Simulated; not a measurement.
# S2Tl3SnO6, PBE: a self-consistent calculation at fixed positions

Program: an electronic-structure code (development build), plane waves with its own PAW datasets. The cell is a known structure type with other elements put in, then strained and with its atoms displaced. It was generated, and needn't be a real material.

## Input

Lengths are in Å, energies in eV and positions fractional. Keys for the starting density, mixing and convergence are left out.

```yaml
crystal:
  lattice:
    - [2.966516, 4.978882, 0.125287]
    - [-3.001157, 4.998882, 0.249116]
    - [-0.156133, 0.272554, 7.374304]
  atoms:
    - { symbol: S, position: [0.33084, 0.326181, 0.198417] }
    - { symbol: S, position: [0.66466, 0.666148, 0.809619] }
    - { symbol: Tl, position: [0.331026, 0.335168, 0.613931] }
    - { symbol: Tl, position: [0.670092, 0.669843, 0.386854] }
    - { symbol: Sn, position: [0.999059, 0.004094, 0.503121] }
    - { symbol: O, position: [0.194524, 0.189331, 0.28413] }
    - { symbol: O, position: [0.606016, 0.200591, 0.290581] }
    - { symbol: O, position: [0.20017, 0.604107, 0.287868] }
    - { symbol: O, position: [0.396167, 0.808548, 0.711479] }
    - { symbol: O, position: [0.807534, 0.802159, 0.714286] }
    - { symbol: O, position: [0.803784, 0.393251, 0.708849] }
    - { symbol: Tl, position: [0.010414, 0.992853, 0.99882] }
kpoints:
  mp_grid: { grid: [4, 4, 3], shift: [0.5, 0.5, 0.5] }
magnetization:
  spin_polarized: false
scf:
  occupations: { method: fermi_dirac }
  lower_state_search: "off"
hamiltonian:
  pseudopotentials: { kind: paw }
  xc: pbe
basis:
  ecutwfc: 420
```

## Result

- Free energy: -45559.9979 eV per cell, -3796.6665 eV per atom (its zero depends on the PAW datasets)
- Energy extrapolated to zero smearing: -45559.9487 eV per cell
- Valence electrons: 101
- k-points at the start of the run: 24
- Spin: not polarised

Electrons near each atom are the smooth valence density's integral over a sphere (radii in Å: S 1.32, Tl 1.40, Sn 1.40, O 0.95). The spheres may overlap, only waves up to 11 Å⁻¹ are summed, and the values aren't ionic charges.

| Atom | Electrons |
|---|---|
| S 1 | 8.05 |
| S 2 | 7.77 |
| Tl 3 | 11.20 |
| Tl 4 | 11.20 |
| Sn 5 | 12.00 |
| O 6 | 5.97 |
| O 7 | 5.82 |
| O 8 | 5.75 |
| O 9 | 5.83 |
| O 10 | 5.89 |
| O 11 | 5.73 |
| Tl 12 | 11.13 |

Long-wave Fourier components of the smooth valence density, as its integral over the cell times exp(-iG·r), in electrons:

| h k l | d, Å | Re | Im |
|---|---|---|---|
| 0 0 1 | 7.354 | -23.0 | 0.26 |
| 0 1 0 | 5.126 | 5.79 | 0.15 |
| 1 0 0 | 5.106 | 5.79 | -0.62 |
| 1 1 0 | 4.979 | 5.11 | -0.66 |
| 0 1 1 | 4.359 | -3.36 | 0.83 |
| 1 1 1 | 4.272 | 13.1 | -0.04 |
| 1 0 1 | 4.199 | -3.60 | -0.47 |
| 1 0 -1 | 4.189 | 13.0 | -1.06 |
| 0 1 -1 | 4.067 | 13.0 | 0.63 |
| 1 1 -1 | 3.988 | -3.32 | -0.37 |
| 0 0 2 | 3.677 | -11.1 | -0.20 |
| 0 1 2 | 3.098 | 6.65 | 0.27 |
| 1 1 2 | 3.069 | 26.4 | -0.38 |
| 1 0 2 | 2.987 | 6.78 | -0.54 |

This state isn't known to be the ground state.
